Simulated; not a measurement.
# BaTe, PBE: a self-consistent calculation at fixed positions

Program: an electronic-structure code (development build), plane waves with its own PAW datasets. The cell matches entry 1010423 of the Crystallography Open Database, at 1.062 times its volume per atom.

## Input

Lengths are in Å, energies in eV and positions fractional. Keys for the starting density, mixing and convergence are left out.

```yaml
crystal:
  lattice:
    - [0.0, 3.479475, 3.479475]
    - [3.479475, 0.0, 3.479475]
    - [3.479475, 3.479475, 0.0]
  atoms:
    - { symbol: Ba, position: [0.0, 0.0, 0.0] }
    - { symbol: Te, position: [0.5, 0.5, 0.5] }
kpoints:
  mp_grid: { grid: [5, 5, 5], shift: [0.0, 0.0, 0.0] }
magnetization:
  spin_polarized: false
scf:
  occupations: { method: fermi_dirac }
  lower_state_search: "off"
hamiltonian:
  pseudopotentials: { kind: paw }
  xc: pbe
basis:
  ecutwfc: 420
```

## Result

- Free energy: -12933.1195 eV per cell, -6466.5598 eV per atom (its zero depends on the PAW datasets)
- Energy extrapolated to zero smearing: -12933.1195 eV per cell
- Valence electrons: 26
- k-points at the start of the run: 10
- Spin: not polarised

Electrons near each atom are the smooth valence density's integral over a sphere (radii in Å: Ba 1.40, Te 1.40). The spheres may overlap, only waves up to 11 Å⁻¹ are summed, and the values aren't ionic charges.

| Atom | Electrons |
|---|---|
| Ba 1 | 7.35 |
| Te 2 | 14.21 |

Long-wave Fourier components of the smooth valence density, as its integral over the cell times exp(-iG·r), in electrons:

| h k l | d, Å | Re | Im |
|---|---|---|---|
| 0 0 1 | 4.018 | -6.54 | 0.00 |
| 0 1 0 | 4.018 | -6.54 | 0.00 |
| 1 0 0 | 4.018 | -6.54 | 0.00 |
| 1 1 1 | 4.018 | -6.54 | 0.00 |
| 0 1 1 | 3.479 | 15.0 | 0.00 |
| 1 0 1 | 3.479 | 15.0 | 0.00 |
| 1 1 0 | 3.479 | 15.0 | 0.00 |
| 1 2 1 | 2.460 | 9.84 | 0.00 |
| 2 1 1 | 2.460 | 9.84 | 0.00 |
| 0 1 -1 | 2.460 | 9.84 | 0.00 |
| 1 0 -1 | 2.460 | 9.84 | 0.00 |
| 1 1 2 | 2.460 | 9.84 | 0.00 |
| 1 -1 0 | 2.460 | 9.84 | 0.00 |
| 0 1 2 | 2.098 | -5.03 | 0.00 |

This state isn't known to be the ground state.
